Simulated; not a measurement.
# K2Yb2Se4, PBE +U: a self-consistent calculation at fixed positions

Program: an electronic-structure code (development build), plane waves with its own PAW datasets. The cell is strained, with displaced atoms. It was generated, and needn't be a real material.

## Input

Lengths are in Å, energies in eV and positions fractional. Keys for the starting density, mixing and convergence are left out.

```yaml
crystal:
  lattice:
    - [6.087844, 3.590217, 0.016229]
    - [-2.027964, 3.587936, 0.009831]
    - [-2.022735, 1.219886, 7.662452]
  atoms:
    - { symbol: K, position: [0.217929, 0.223061, 0.531563] }
    - { symbol: K, position: [0.727638, 0.722599, 0.492276] }
    - { symbol: Yb, position: [0.019296, 0.968079, 0.989054] }
    - { symbol: Yb, position: [0.526983, 0.497944, 0.003745] }
    - { symbol: Se, position: [0.154004, 0.577159, 0.787079] }
    - { symbol: Se, position: [0.685678, 0.086597, 0.785234] }
    - { symbol: Se, position: [0.413274, 0.922507, 0.194394] }
    - { symbol: Se, position: [0.889634, 0.439599, 0.177725] }
kpoints:
  mp_grid: { grid: [3, 5, 3], shift: [0.5, 0.0, 0.0] }
magnetization:
  spin_polarized: true
scf:
  occupations: { method: fermi_dirac }
hamiltonian:
  pseudopotentials: { kind: paw }
  xc: pbe
  hubbard:
    projectors: all-electron-ortho-atomic
    sites:
      - { species: Yb, l: f, u_eff: 6.45 }
      - { species: Se, l: p, u_eff: 0.0 }
    v: [{ species: [Yb, Se], l: [f, p], v: 0.32, r_cut: 3.088 }]
basis:
  ecutwfc: 420
```

## Result

- Free energy: -52551.2813 eV per cell, -6568.9102 eV per atom (its zero depends on the PAW datasets)
- Energy extrapolated to zero smearing: -52551.2409 eV per cell
- Valence electrons: 130
- k-points at the start of the run: 23
- Spin: collinear
- Total spin moment of the cell: about 1.9 μB

Electrons near each atom are the smooth valence density's integral over a sphere (radii in Å: K 1.40, Yb 1.40, Se 1.40). The spheres may overlap, only waves up to 11 Å⁻¹ are summed, and the values aren't ionic charges. The spin moments are the program's own, from other spheres that don't overlap.

| Atom | Electrons | Spin moment, μB |
|---|---|---|
| K 1 | 7.88 | 0.00 |
| K 2 | 7.89 | 0.00 |
| Yb 3 | 21.99 | 0.82 |
| Yb 4 | 21.94 | 0.75 |
| Se 5 | 15.16 | 0.04 |
| Se 6 | 15.13 | 0.04 |
| Se 7 | 15.15 | 0.03 |
| Se 8 | 15.20 | 0.04 |

Long-wave Fourier components of the smooth valence density, as the integral over the cell of the density times exp(-iG·r), in electrons:

| h k l | d, Å | Re | Im |
|---|---|---|---|
| 0 0 1 | 7.660 | 47.1 | 3.87 |
| 1 0 0 | 6.989 | 1.92 | 4.37 |
| 1 0 -1 | 5.590 | -0.92 | -3.84 |
| 1 0 1 | 4.821 | 2.71 | 8.38 |
| 0 1 1 | 3.984 | 1.33 | 4.95 |
| 0 1 0 | 3.975 | -1.35 | 4.10 |
| 0 0 2 | 3.830 | 8.23 | -7.08 |
| 1 0 -2 | 3.590 | 1.12 | -2.88 |
| 1 1 0 | 3.542 | 12.6 | -2.23 |
| 2 0 0 | 3.494 | 18.2 | -11.4 |
| 1 -1 -1 | 3.491 | 25.0 | -11.1 |
| 1 1 1 | 3.432 | -1.08 | 10.8 |
| 1 -1 0 | 3.374 | 1.77 | -0.64 |
| 2 0 -1 | 3.373 | 3.96 | 17.1 |

A later search on this cell and these settings reached a lower state, so the state above isn't the ground state.
